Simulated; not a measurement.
# Cs3RbFe8Sb8, PBE: a self-consistent calculation at fixed positions

Program: an electronic-structure code (development build), plane waves with its own PAW datasets. The cell is a crystal's, with a point defect. It was generated, and needn't be a real material.

## Input

Lengths are in Å, energies in eV and positions fractional. Keys for the starting density, mixing and convergence are left out.

```yaml
crystal:
  lattice:
    - [-1.86873, 1.965609, 7.314434]
    - [7.770754, 0.110207, 0.050961]
    - [0.110207, 7.804972, 0.046032]
  atoms:
    - { symbol: Cs, position: [0.996289, 0.997731, 0.987884], spin: 0.0 }
    - { symbol: Rb, position: [0.005387, 0.520686, 0.982598], spin: 0.0 }
    - { symbol: Cs, position: [0.99739, 0.004436, 0.49006], spin: 0.0 }
    - { symbol: Cs, position: [0.995521, 0.500777, 0.494336], spin: 0.0 }
    - { symbol: Fe, position: [0.499938, 0.122771, 0.608163], spin: 4.0 }
    - { symbol: Fe, position: [0.49252, 0.623403, 0.626658], spin: 4.0 }
    - { symbol: Fe, position: [0.500634, 0.13468, 0.112892], spin: 4.0 }
    - { symbol: Fe, position: [0.507066, 0.617311, 0.139549], spin: 4.0 }
    - { symbol: Fe, position: [0.495016, 0.390205, 0.863497], spin: 4.0 }
    - { symbol: Fe, position: [0.497004, 0.876174, 0.890384], spin: 4.0 }
    - { symbol: Fe, position: [0.498825, 0.383541, 0.361184], spin: 4.0 }
    - { symbol: Fe, position: [0.497609, 0.876152, 0.374199], spin: 4.0 }
    - { symbol: Sb, position: [0.74562, 0.169728, 0.305928], spin: 0.0 }
    - { symbol: Sb, position: [0.733909, 0.67436, 0.334522], spin: 0.0 }
    - { symbol: Sb, position: [0.739878, 0.184297, 0.800702], spin: 0.0 }
    - { symbol: Sb, position: [0.735187, 0.680598, 0.814543], spin: 0.0 }
    - { symbol: Sb, position: [0.23134, 0.29917, 0.183675], spin: 0.0 }
    - { symbol: Sb, position: [0.255404, 0.809943, 0.19263], spin: 0.0 }
    - { symbol: Sb, position: [0.25642, 0.320969, 0.676837], spin: 0.0 }
    - { symbol: Sb, position: [0.257136, 0.810192, 0.676113], spin: 0.0 }
kpoints:
  mp_grid: { grid: [3, 3, 3], shift: [0.0, 0.0, 0.5] }
magnetization:
  spin_polarized: true
scf:
  occupations: { method: fermi_dirac }
hamiltonian:
  pseudopotentials: { kind: paw }
  xc: pbe
basis:
  ecutwfc: 420
```

## Result

- Free energy: -107994.7743 eV per cell, -5399.7387 eV per atom (its zero depends on the PAW datasets)
- Energy extrapolated to zero smearing: -107994.5322 eV per cell
- Valence electrons: 284
- k-points at the start of the run: 14
- Spin: collinear

Electrons near each atom are the smooth valence density's integral over a sphere (radii in Å: Cs 1.40, Rb 1.40, Fe 1.40, Sb 1.40). The spheres may overlap, only waves up to 11 Å⁻¹ are summed, and the values aren't ionic charges. The spin moments are the program's own, from other spheres that don't overlap.

| Atom | Electrons | Spin moment, μB |
|---|---|---|
| Cs 1 | 6.80 | 0.00 |
| Rb 2 | 7.57 | 0.00 |
| Cs 3 | 6.83 | 0.00 |
| Cs 4 | 6.82 | 0.00 |
| Fe 5 | 15.51 | -2.38 |
| Fe 6 | 15.72 | -2.05 |
| Fe 7 | 15.48 | 2.45 |
| Fe 8 | 15.54 | 2.39 |
| Fe 9 | 15.55 | -2.29 |
| Fe 10 | 15.51 | 2.31 |
| Fe 11 | 15.57 | 2.28 |
| Fe 12 | 15.66 | -2.02 |
| Sb 13 | 13.29 | 0.00 |
| Sb 14 | 13.37 | 0.01 |
| Sb 15 | 13.28 | 0.00 |
| Sb 16 | 13.33 | -0.01 |
| Sb 17 | 13.23 | -0.02 |
| Sb 18 | 13.29 | -0.04 |
| Sb 19 | 13.30 | 0.03 |
| Sb 20 | 13.31 | 0.04 |

Long-wave Fourier components of the smooth valence density, as its integral over the cell times exp(-iG·r), in electrons:

| h k l | d, Å | Re | Im |
|---|---|---|---|
| 0 1 0 | 7.532 | -2.70 | 1.45 |
| 0 0 1 | 7.518 | -3.47 | -1.64 |
| 1 0 0 | 7.315 | -94.4 | -0.86 |
| 1 0 1 | 6.127 | 1.23 | 0.82 |
| 1 -1 0 | 6.039 | 1.68 | 3.09 |
| 0 1 1 | 5.584 | -0.63 | -3.82 |
| 0 1 -1 | 5.091 | 0.81 | 1.45 |
| 1 -1 1 | 5.088 | 0.02 | -1.85 |
| 1 1 0 | 4.703 | 1.83 | -1.97 |
| 1 0 -1 | 4.656 | 1.80 | -0.41 |
| 1 1 1 | 4.476 | -4.82 | 1.04 |
| 1 -1 -1 | 4.402 | -0.72 | -0.51 |
| 1 0 2 | 3.780 | -40.5 | -0.75 |
| 0 2 0 | 3.766 | -33.4 | -6.17 |

This state isn't known to be the ground state.
